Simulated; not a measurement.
# PbMgLi2, PBE: a self-consistent calculation at fixed positions

Program: an electronic-structure code (development build), plane waves with its own PAW datasets. The cell is a known structure type with other elements put in, then strained and with its atoms displaced. It was generated, and needn't be a real material.

## Input

Lengths are in Å, energies in eV and positions fractional. Keys for the starting density, mixing and convergence are left out.

```yaml
crystal:
  lattice:
    - [0.096526, 3.360533, 3.257383]
    - [3.195398, 0.179165, 3.174744]
    - [3.315956, 3.398452, 0.058607]
  atoms:
    - { symbol: Pb, position: [0.58381, 0.484959, 0.414478] }
    - { symbol: Mg, position: [0.02237, 0.995961, 0.036434] }
    - { symbol: Li, position: [0.27193, 0.233755, 0.283009] }
    - { symbol: Li, position: [0.672126, 0.650554, 0.839776] }
kpoints:
  mp_grid: { grid: [5, 5, 5], shift: [0.0, 0.0, 0.0] }
magnetization:
  spin_polarized: false
scf:
  occupations: { method: fermi_dirac }
  lower_state_search: "off"
hamiltonian:
  pseudopotentials: { kind: paw }
  xc: pbe
basis:
  ecutwfc: 420
```

## Result

- Free energy: -14239.0697 eV per cell, -3559.7674 eV per atom (its zero depends on the PAW datasets)
- Energy extrapolated to zero smearing: -14239.0537 eV per cell
- Valence electrons: 30
- k-points at the start of the run: 63
- Spin: not polarised

Electrons near each atom are the smooth valence density's integral over a sphere (radii in Å: Pb 1.40, Mg 1.40, Li 1.40). The spheres may overlap, only waves up to 11 Å⁻¹ are summed, and the values aren't ionic charges.

| Atom | Electrons |
|---|---|
| Pb 1 | 12.31 |
| Mg 2 | 9.03 |
| Li 3 | 3.02 |
| Li 4 | 3.24 |

Long-wave Fourier components of the smooth valence density, as the integral over the cell of the density times exp(-iG·r), in electrons:

| h k l | d, Å | Re | Im |
|---|---|---|---|
| 1 1 1 | 3.851 | -0.33 | -3.39 |
| 0 0 1 | 3.761 | 0.34 | -6.80 |
| 1 0 0 | 3.705 | -1.55 | 3.27 |
| 0 1 0 | 3.580 | -2.24 | -1.04 |
| 1 0 1 | 3.282 | 11.2 | -1.75 |
| 0 1 1 | 3.202 | 9.72 | 3.35 |
| 1 1 0 | 3.184 | 11.7 | -5.85 |
| 1 1 2 | 2.373 | 12.7 | -0.90 |
| 2 1 1 | 2.337 | 12.7 | -4.33 |
| 1 0 -1 | 2.269 | 11.0 | -2.49 |
| 1 2 1 | 2.247 | 12.9 | 0.30 |
| 0 1 -1 | 2.237 | 12.6 | 1.27 |
| 1 -1 0 | 2.219 | 13.1 | -4.49 |
| 2 1 2 | 2.031 | -1.35 | -4.24 |

This state isn't known to be the ground state.
